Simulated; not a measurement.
# Pr2O2Te, PBE: a self-consistent calculation at fixed positions

Program: an electronic-structure code (development build), plane waves with its own PAW datasets. The cell matches entry 1522147 of the Crystallography Open Database, at 1.034 times its volume per atom.

## Input

Lengths are in Å, energies in eV and positions fractional. Keys for the starting density, mixing and convergence are left out.

```yaml
crystal:
  lattice:
    - [0.0, 4.100944, 0.0]
    - [4.100944, 0.0, 0.0]
    - [2.050472, 2.050472, -6.499919]
  atoms:
    - { symbol: Pr, position: [0.34094, 0.34094, 0.31812] }
    - { symbol: Pr, position: [0.65906, 0.65906, 0.68188] }
    - { symbol: O, position: [0.25, 0.75, 0.5] }
    - { symbol: O, position: [0.75, 0.25, 0.5] }
    - { symbol: Te, position: [0.0, 0.0, 0.0] }
kpoints:
  mp_grid: { grid: [5, 5, 3], shift: [0.0, 0.0, 0.5] }
magnetization:
  spin_polarized: false
scf:
  occupations: { method: fermi_dirac }
  lower_state_search: "off"
hamiltonian:
  pseudopotentials: { kind: paw }
  xc: pbe
basis:
  ecutwfc: 420
```

## Result

- Free energy: -21992.2019 eV per cell, -4398.4404 eV per atom (its zero depends on the PAW datasets)
- Energy extrapolated to zero smearing: -21991.7326 eV per cell
- Valence electrons: 54
- k-points at the start of the run: 24
- Spin: not polarised

Electrons near each atom are the smooth valence density's integral over a sphere (radii in Å: Pr 1.40, O 0.95, Te 1.40). The spheres may overlap, only waves up to 11 Å⁻¹ are summed, and the values aren't ionic charges.

| Atom | Electrons |
|---|---|
| Pr 1 | 10.44 |
| Pr 2 | 10.44 |
| O 3 | 5.68 |
| O 4 | 5.68 |
| Te 5 | 14.16 |

Long-wave Fourier components of the smooth valence density, as its integral over the cell times exp(-iG·r), in electrons:

| h k l | d, Å | Re | Im |
|---|---|---|---|
| 0 0 1 | 6.500 | -6.04 | 0.00 |
| 0 1 0 | 3.911 | 3.31 | 0.00 |
| 0 1 1 | 3.911 | 3.31 | 0.00 |
| 1 0 0 | 3.911 | 3.31 | 0.00 |
| 1 0 1 | 3.911 | 3.31 | 0.00 |
| 0 0 2 | 3.250 | 11.4 | 0.00 |
| 0 1 2 | 2.979 | 20.4 | 0.00 |
| 0 1 -1 | 2.979 | 20.4 | 0.00 |
| 1 0 2 | 2.979 | 20.4 | 0.00 |
| 1 0 -1 | 2.979 | 20.4 | 0.00 |
| 1 1 1 | 2.900 | 10.9 | 0.00 |
| 1 -1 0 | 2.900 | 10.9 | 0.00 |
| 1 1 0 | 2.648 | 12.7 | 0.00 |
| 1 1 2 | 2.648 | 12.7 | 0.00 |

This state isn't known to be the ground state.
